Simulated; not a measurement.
# Sr2Mo2O8, PBE: a self-consistent calculation at fixed positions

Program: an electronic-structure code (development build), plane waves with its own PAW datasets. The cell matches entry 4001306 of the Crystallography Open Database, at 1.040 times its volume per atom.

## Input

Lengths are in Å, energies in eV and positions fractional. Keys for the starting density, mixing and convergence are left out.

```yaml
crystal:
  lattice:
    - [0.0, 5.481967, 0.0]
    - [5.481967, 0.0, 0.0]
    - [2.740983, 2.740983, -6.10672]
  atoms:
    - { symbol: Sr, position: [0.875, 0.625, 0.75] }
    - { symbol: Sr, position: [0.125, 0.375, 0.25] }
    - { symbol: Mo, position: [0.375, 0.125, 0.75] }
    - { symbol: Mo, position: [0.625, 0.875, 0.25] }
    - { symbol: O, position: [0.1579, 0.2806, 0.9134] }
    - { symbol: O, position: [0.7806, 0.9287, 0.4134] }
    - { symbol: O, position: [0.4287, 0.806, 0.9134] }
    - { symbol: O, position: [0.306, 0.6579, 0.4134] }
    - { symbol: O, position: [0.8421, 0.7194, 0.0866] }
    - { symbol: O, position: [0.2194, 0.0713, 0.5866] }
    - { symbol: O, position: [0.5713, 0.194, 0.0866] }
    - { symbol: O, position: [0.694, 0.3421, 0.5866] }
kpoints:
  mp_grid: { grid: [4, 4, 3], shift: [0.5, 0.5, 0.0] }
magnetization:
  spin_polarized: false
scf:
  occupations: { method: fermi_dirac }
  lower_state_search: "off"
hamiltonian:
  pseudopotentials: { kind: paw }
  xc: pbe
basis:
  ecutwfc: 420
```

## Result

- Free energy: -21551.1400 eV per cell, -1795.9283 eV per atom (its zero depends on the PAW datasets)
- Energy extrapolated to zero smearing: -21551.1400 eV per cell
- Valence electrons: 96
- k-points at the start of the run: 24
- Spin: not polarised

Electrons near each atom are the smooth valence density's integral over a sphere (radii in Å: Sr 1.40, Mo 1.40, O 0.95). The spheres may overlap, only waves up to 11 Å⁻¹ are summed, and the values aren't ionic charges.

| Atom | Electrons |
|---|---|
| Sr 1 | 8.01 |
| Sr 2 | 8.01 |
| Mo 3 | 14.07 |
| Mo 4 | 14.07 |
| O 5 | 5.71 |
| O 6 | 5.71 |
| O 7 | 5.71 |
| O 8 | 5.71 |
| O 9 | 5.71 |
| O 10 | 5.71 |
| O 11 | 5.71 |
| O 12 | 5.71 |

Long-wave Fourier components of the smooth valence density, as its integral over the cell times exp(-iG·r), in electrons:

| h k l | d, Å | Re | Im |
|---|---|---|---|
| 0 1 0 | 5.001 | 10.6 | 0.00 |
| 0 1 1 | 5.001 | 10.6 | 0.00 |
| 1 0 0 | 5.001 | -10.6 | 0.00 |
| 1 0 1 | 5.001 | 10.6 | 0.00 |
| 1 1 0 | 3.273 | -27.5 | 0.00 |
| 1 1 2 | 3.273 | 27.5 | 0.00 |
| 1 -1 1 | 3.273 | 27.5 | 0.00 |
| 1 -1 -1 | 3.273 | -27.5 | 0.00 |
| 0 1 2 | 3.268 | -12.3 | 0.00 |
| 0 1 -1 | 3.268 | -12.3 | 0.00 |
| 1 0 2 | 3.268 | 12.3 | 0.00 |
| 1 0 -1 | 3.268 | -12.3 | 0.00 |
| 0 0 2 | 3.053 | -7.91 | 0.00 |
| 0 2 1 | 2.741 | 3.16 | 0.00 |

This state isn't known to be the ground state.
